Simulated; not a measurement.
# Co2P2, PBE +U: a self-consistent calculation at fixed positions

Program: an electronic-structure code (development build), plane waves with its own PAW datasets. The cell is a known structure type with other elements put in, at an estimated volume. It was generated, and needn't be a real material.

## Input

Lengths are in Å, energies in eV and positions fractional. Keys for the starting density, mixing and convergence are left out.

```yaml
crystal:
  lattice:
    - [4.90049672, 2.45024836, 2.45024836]
    - [2.45024836, 4.90049672, 2.45024836]
    - [2.45024836, 2.45024836, 4.90049672]
  atoms:
    - { symbol: Co, position: [0.0, 0.0, 0.0], spin: 4.0 }
    - { symbol: Co, position: [0.5, 0.5, 0.5], spin: 4.0 }
    - { symbol: P, position: [0.25, 0.25, 0.25] }
    - { symbol: P, position: [0.75, 0.75, 0.75] }
kpoints:
  mp_grid: { grid: [6, 6, 6], shift: [0.0, 0.0, 0.0] }
magnetization:
  spin_polarized: true
scf:
  occupations: { method: fermi_dirac }
hamiltonian:
  pseudopotentials: { kind: paw }
  xc: pbe
  hubbard:
    projectors: all-electron-ortho-atomic
    sites: [{ species: Co, l: d, u_eff: 2.76 }]
basis:
  ecutwfc: 420
```

## Result

- Free energy: -11759.8085 eV per cell, -2939.9521 eV per atom (its zero depends on the PAW datasets)
- Energy extrapolated to zero smearing: -11759.7799 eV per cell
- Valence electrons: 44
- k-points at the start of the run: 32
- Spin: collinear
- Total spin moment of the cell: about 3.7 μB

Electrons near each atom are the smooth valence density's integral over a sphere (radii in Å: Co 1.39, P 1.39). The spheres may overlap, only waves up to 11 Å⁻¹ are summed, and the values aren't ionic charges. The spin moments are the program's own, from other spheres that don't overlap.

| Atom | Electrons | Spin moment, μB |
|---|---|---|
| Co 1 | 16.54 | 1.87 |
| Co 2 | 16.54 | 1.87 |
| P 3 | 4.66 | -0.06 |
| P 4 | 4.66 | -0.06 |

Long-wave Fourier components of the smooth valence density, as its integral over the cell times exp(-iG·r), in electrons:

| h k l | d, Å | Re | Im |
|---|---|---|---|
| 0 1 1 | 2.829 | 21.2 | 0.00 |
| 1 0 1 | 2.829 | 21.2 | 0.00 |
| 1 1 0 | 2.829 | 21.2 | 0.00 |
| 2 2 2 | 2.829 | 21.4 | 0.00 |
| 1 1 2 | 2.450 | 24.2 | 0.00 |
| 1 2 1 | 2.450 | 24.2 | 0.00 |
| 2 1 1 | 2.450 | 24.2 | 0.00 |
| 0 1 -1 | 1.733 | 16.6 | 0.00 |
| 1 0 -1 | 1.733 | 16.6 | 0.00 |
| 1 -1 0 | 1.733 | 16.6 | 0.00 |
| 2 3 3 | 1.733 | 16.9 | 0.00 |
| 3 2 3 | 1.733 | 16.9 | 0.00 |
| 3 3 2 | 1.733 | 16.9 | 0.00 |
| 0 0 2 | 1.478 | 14.2 | 0.00 |

This state isn't known to be the ground state.
